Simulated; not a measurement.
# F6NaTl2RhFe, PBE +U: a self-consistent calculation at fixed positions

Program: an electronic-structure code (development build), plane waves with its own PAW datasets. The cell is a crystal's, with a point defect. It was generated, and needn't be a real material.

## Input

Lengths are in Å, energies in eV and positions fractional. Keys for the starting density, mixing and convergence are left out.

```yaml
crystal:
  lattice:
    - [0.039273, 4.483083, 4.323013]
    - [4.300878, -0.066074, 4.42836]
    - [4.044915, 4.332467, 0.189889]
  atoms:
    - { symbol: F, position: [0.755062, 0.228265, 0.251075] }
    - { symbol: F, position: [0.260529, 0.763518, 0.231] }
    - { symbol: F, position: [0.222644, 0.766553, 0.762323] }
    - { symbol: F, position: [0.756928, 0.243264, 0.753187] }
    - { symbol: F, position: [0.237546, 0.213682, 0.781115] }
    - { symbol: F, position: [0.783155, 0.755148, 0.255423] }
    - { symbol: Na, position: [0.507231, 0.476802, 0.501089] }
    - { symbol: Tl, position: [0.241111, 0.232566, 0.278009] }
    - { symbol: Tl, position: [0.754791, 0.739583, 0.7691] }
    - { symbol: Rh, position: [0.025882, 0.96545, 0.031623], spin: 1.0 }
    - { symbol: Fe, position: [0.44047, 0.547798, 0.897328], spin: -4.0 }
kpoints:
  mp_grid: { grid: [4, 4, 4], shift: [0.0, 0.5, 0.0] }
magnetization:
  spin_polarized: true
scf:
  occupations: { method: fermi_dirac }
hamiltonian:
  pseudopotentials: { kind: paw }
  xc: pbe
  hubbard:
    projectors: all-electron-ortho-atomic
    sites: [{ species: Fe, l: d, u: 4.84, j: 0.91 }]
basis:
  ecutwfc: 420
```

## Result

- Free energy: -40102.8049 eV per cell, -3645.7095 eV per atom (its zero depends on the PAW datasets)
- Energy extrapolated to zero smearing: -40102.7834 eV per cell
- Valence electrons: 110
- k-points at the start of the run: 32
- Spin: collinear
- Total spin moment of the cell: about -2.2 μB

Electrons near each atom are the smooth valence density's integral over a sphere (radii in Å: F 0.96, Na 1.40, Tl 1.40, Rh 1.40, Fe 1.40). The spheres may overlap, only waves up to 11 Å⁻¹ are summed, and the values aren't ionic charges. The spin moments are the program's own, from other spheres that don't overlap.

| Atom | Electrons | Spin moment, μB |
|---|---|---|
| F 1 | 6.70 | 0.02 |
| F 2 | 6.74 | 0.05 |
| F 3 | 6.94 | -0.04 |
| F 4 | 6.69 | 0.00 |
| F 5 | 6.71 | 0.00 |
| F 6 | 6.71 | 0.00 |
| Na 7 | 8.64 | 0.00 |
| Tl 8 | 11.26 | -0.01 |
| Tl 9 | 11.26 | 0.00 |
| Rh 10 | 16.77 | 0.49 |
| Fe 11 | 16.97 | -2.16 |

Eigenvalues of the Hubbard occupation matrices (spin up; spin down):

- Fe 11 3d: 0.04 0.06 0.11 0.79 0.95; 0.86 0.97 0.98 0.98 0.99

Long-wave Fourier components of the smooth valence density, as its integral over the cell times exp(-iG·r), in electrons:

| h k l | d, Å | Re | Im |
|---|---|---|---|
| 0 1 0 | 5.119 | -2.81 | 6.15 |
| 1 1 1 | 5.013 | 19.0 | 6.20 |
| 1 0 0 | 4.939 | -3.05 | -6.89 |
| 0 0 1 | 4.716 | 18.6 | 5.49 |
| 1 0 1 | 4.436 | 6.79 | -16.0 |
| 1 1 0 | 4.272 | 28.5 | 0.39 |
| 0 1 1 | 4.142 | 2.59 | -1.65 |
| 2 1 1 | 3.112 | 15.6 | -10.1 |
| 1 -1 0 | 3.108 | 29.3 | -1.09 |
| 1 2 1 | 3.085 | 10.6 | -3.11 |
| 0 1 -1 | 3.044 | 12.7 | 17.1 |
| 1 1 2 | 2.952 | 21.1 | 3.19 |
| 1 0 -1 | 2.874 | 8.75 | 2.31 |
| 1 -1 1 | 2.690 | 5.83 | 6.46 |

This state isn't known to be the ground state.
